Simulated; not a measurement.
# Tm2Te6, r2SCAN: a self-consistent calculation at fixed positions

Program: an electronic-structure code (development build), plane waves with its own PAW datasets. The cell matches entry 4110941 of the Crystallography Open Database, at 1.039 times its volume per atom.

## Input

Lengths are in Å, energies in eV and positions fractional. Keys for the starting density, mixing and convergence are left out.

```yaml
crystal:
  lattice:
    - [4.326559, 0.0, 0.0]
    - [2.16328, -12.756452, 0.0]
    - [0.0, 0.0, -4.335269]
  atoms:
    - { symbol: Tm, position: [0.17038, 0.65924, 0.75] }
    - { symbol: Tm, position: [0.82962, 0.34076, 0.25] }
    - { symbol: Te, position: [0.29432, 0.41136, 0.75] }
    - { symbol: Te, position: [0.70568, 0.58864, 0.25] }
    - { symbol: Te, position: [0.42792, 0.14416, 0.25] }
    - { symbol: Te, position: [0.57208, 0.85584, 0.75] }
    - { symbol: Te, position: [0.07205, 0.8559, 0.25] }
    - { symbol: Te, position: [0.92795, 0.1441, 0.75] }
kpoints:
  mp_grid: { grid: [4, 2, 4], shift: [0.0, 0.0, 0.0] }
magnetization:
  spin_polarized: false
scf:
  occupations: { method: gaussian, width: 0.0345 }
  lower_state_search: standard
hamiltonian:
  pseudopotentials: { kind: paw }
  xc: r2scan
basis:
  ecutwfc: 500
```

## Result

- Free energy: -67819.8980 eV per cell, -8477.4873 eV per atom (its zero depends on the PAW datasets)
- Energy extrapolated to zero smearing: -67819.8897 eV per cell
- Valence electrons: 142
- k-points at the start of the run: 18
- Spin: not polarised

Electrons near each atom are the smooth valence density's integral over a sphere (radii in Å: Tm 1.40, Te 1.40). The spheres may overlap, only waves up to 11 Å⁻¹ are summed, and the values aren't ionic charges.

| Atom | Electrons |
|---|---|
| Tm 1 | 20.77 |
| Tm 2 | 20.77 |
| Te 3 | 14.20 |
| Te 4 | 14.20 |
| Te 5 | 14.04 |
| Te 6 | 14.04 |
| Te 7 | 14.05 |
| Te 8 | 14.05 |

Long-wave Fourier components of the smooth valence density, as its integral over the cell times exp(-iG·r), in electrons:

| h k l | d, Å | Re | Im |
|---|---|---|---|
| 0 1 0 | 12.757 | -12.3 | 0.00 |
| 0 2 0 | 6.378 | -18.0 | 0.00 |
| 1 0 0 | 4.266 | 11.1 | 0.00 |
| 1 1 0 | 4.266 | 11.1 | 0.00 |
| 0 3 0 | 4.252 | -4.18 | 0.00 |
| 0 1 1 | 4.105 | -18.2 | 0.00 |
| 0 1 -1 | 4.105 | 18.2 | 0.00 |
| 1 2 0 | 3.856 | -18.6 | 0.00 |
| 1 -1 0 | 3.856 | -18.6 | 0.00 |
| 0 2 1 | 3.586 | 11.8 | 0.00 |
| 0 2 -1 | 3.586 | -11.8 | 0.00 |
| 1 3 0 | 3.300 | -0.30 | 0.00 |
| 1 -2 0 | 3.300 | -0.30 | 0.00 |
| 0 4 0 | 3.189 | -67.8 | 0.00 |

This state isn't known to be the ground state.
